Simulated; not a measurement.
# Ni2Sn2, PBE: a self-consistent calculation at fixed positions

Program: an electronic-structure code (development build), plane waves with its own PAW datasets. The cell is a known structure type with other elements put in, then strained and with its atoms displaced. It was generated, and needn't be a real material.

## Input

Lengths are in Å, energies in eV and positions fractional. Keys for the starting density, mixing and convergence are left out.

```yaml
crystal:
  lattice:
    - [3.822629, -0.131565, -0.026772]
    - [-2.025253, 3.567935, 0.048025]
    - [-0.034943, 0.052205, 4.992965]
  atoms:
    - { symbol: Ni, position: [0.03628, 0.958353, 0.000942] }
    - { symbol: Ni, position: [0.062476, 0.047406, 0.491655] }
    - { symbol: Sn, position: [0.348784, 0.600762, 0.199452] }
    - { symbol: Sn, position: [0.574452, 0.303647, 0.746156] }
kpoints:
  mp_grid: { grid: [6, 5, 4], shift: [0.0, 0.5, 0.0] }
magnetization:
  spin_polarized: false
scf:
  occupations: { method: fermi_dirac }
  lower_state_search: "off"
hamiltonian:
  pseudopotentials: { kind: paw }
  xc: pbe
basis:
  ecutwfc: 420
```

## Result

- Free energy: -23726.4147 eV per cell, -5931.6037 eV per atom (its zero depends on the PAW datasets)
- Energy extrapolated to zero smearing: -23726.3830 eV per cell
- Valence electrons: 64
- k-points at the start of the run: 62
- Spin: not polarised

Electrons near each atom are the smooth valence density's integral over a sphere (radii in Å: Ni 1.38, Sn 1.40). The spheres may overlap, only waves up to 11 Å⁻¹ are summed, and the values aren't ionic charges.

| Atom | Electrons |
|---|---|
| Ni 1 | 18.25 |
| Ni 2 | 18.12 |
| Sn 3 | 12.50 |
| Sn 4 | 12.78 |

Long-wave Fourier components of the smooth valence density, as its integral over the cell times exp(-iG·r), in electrons:

| h k l | d, Å | Re | Im |
|---|---|---|---|
| 0 0 1 | 4.992 | 3.24 | -0.39 |
| 0 1 0 | 3.496 | 17.6 | -3.79 |
| 1 -1 0 | 3.448 | 26.0 | -8.15 |
| 1 0 0 | 3.260 | 14.1 | -11.9 |
| 0 1 1 | 2.890 | 9.89 | 11.8 |
| 1 -1 -1 | 2.866 | -16.6 | -0.73 |
| 0 1 -1 | 2.837 | -13.2 | 6.35 |
| 1 -1 1 | 2.809 | 13.3 | -4.05 |
| 1 0 -1 | 2.732 | 8.85 | 3.31 |
| 1 0 1 | 2.727 | -9.86 | -3.13 |
| 0 0 2 | 2.496 | 12.2 | -3.28 |
| 1 -2 0 | 2.051 | 26.8 | -8.27 |
| 0 1 2 | 2.050 | 27.7 | 5.70 |
| 1 -1 -2 | 2.043 | 17.7 | -6.11 |

This state isn't known to be the ground state.
